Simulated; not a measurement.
# Co2Mo4, PBE: a self-consistent calculation at fixed positions

Program: an electronic-structure code (development build), plane waves with its own PAW datasets. The cell is a known structure type with other elements put in, at an estimated volume. It was generated, and needn't be a real material.

## Input

Lengths are in Å, energies in eV and positions fractional. Keys for the starting density, mixing and convergence are left out.

```yaml
crystal:
  lattice:
    - [0.0, 3.60943058, 3.60943058]
    - [3.60943058, 0.0, 3.60943058]
    - [3.60943058, 3.60943058, 0.0]
  atoms:
    - { symbol: Co, position: [0.0, 0.0, 0.0], spin: 3, spin_axis: [-0.37261, 0.80163, 0.4675] }
    - { symbol: Co, position: [0.25, 0.25, 0.25], spin: 3, spin_axis: [-0.44117, -0.87505, 0.19915] }
    - { symbol: Mo, position: [0.625, 0.625, 0.625], spin: 2, spin_axis: [0.50391, -0.16034, 0.84874] }
    - { symbol: Mo, position: [0.125, 0.625, 0.625], spin: 2, spin_axis: [-0.26037, 0.46998, -0.8434] }
    - { symbol: Mo, position: [0.625, 0.625, 0.125], spin: 2, spin_axis: [0.84506, 0.48257, 0.23022] }
    - { symbol: Mo, position: [0.625, 0.125, 0.625], spin: 2, spin_axis: [-0.97111, -0.16853, -0.16896] }
kpoints:
  mp_grid: { grid: [4, 4, 4], shift: [0.0, 0.0, 0.0] }
magnetization:
  noncollinear: true
  spin_orbit: false
scf:
  occupations: { method: methfessel_paxton, width: 0.0307 }
hamiltonian:
  pseudopotentials: { kind: paw }
  xc: pbe
basis:
  ecutwfc: 420
```

## Result

- Free energy: -30072.6753 eV per cell, -5012.1125 eV per atom (its zero depends on the PAW datasets)
- Energy extrapolated to zero smearing: -30072.6756 eV per cell
- Valence electrons: 90
- k-points at the start of the run: 64
- Spin: spinor wavefunctions
- Total spin moment of the cell: about (0.0, 0.0, 0.0) μB

Electrons near each atom are the smooth valence density's integral over a sphere (radii in Å: Co 1.39, Mo 1.40). The spheres may overlap, only waves up to 11 Å⁻¹ are summed, and the values aren't ionic charges. The spin moments are the program's own, under a smooth weight round each atom that overlaps its neighbours', so an atom can show some of a neighbour's spin and they needn't add up to the total.

| Atom | Electrons | Spin moment (x, y, z), μB |
|---|---|---|
| Co 1 | 16.29 | 0.06, 1.48, 0.23 |
| Co 2 | 16.29 | -0.08, -1.48, -0.22 |
| Mo 3 | 13.06 | 0.00, 0.00, 0.00 |
| Mo 4 | 13.06 | 0.00, 0.00, 0.00 |
| Mo 5 | 13.06 | 0.00, 0.00, 0.00 |
| Mo 6 | 13.06 | 0.00, 0.00, 0.00 |

Long-wave Fourier components of the smooth valence density, as its integral over the cell times exp(-iG·r), in electrons:

| h k l | d, Å | Re | Im |
|---|---|---|---|
| 0 1 0 | 4.168 | 0.08 | -0.08 |
| 1 0 0 | 4.168 | 0.08 | -0.08 |
| 1 1 1 | 4.168 | 0.08 | 0.08 |
| 0 0 1 | 4.168 | 0.08 | -0.08 |
| 0 1 -1 | 2.552 | 23.0 | 0.00 |
| 1 0 -1 | 2.552 | 23.0 | 0.00 |
| 1 2 1 | 2.552 | 23.0 | 0.00 |
| 1 -1 0 | 2.552 | 23.0 | 0.00 |
| 2 1 1 | 2.552 | 23.0 | 0.00 |
| 1 1 2 | 2.552 | 23.0 | 0.00 |
| 0 2 1 | 2.177 | 17.2 | 17.2 |
| 1 2 2 | 2.177 | 17.2 | -17.2 |
| 2 0 1 | 2.177 | 17.2 | 17.2 |
| 2 1 2 | 2.177 | 17.2 | -17.2 |

This state isn't known to be the ground state.
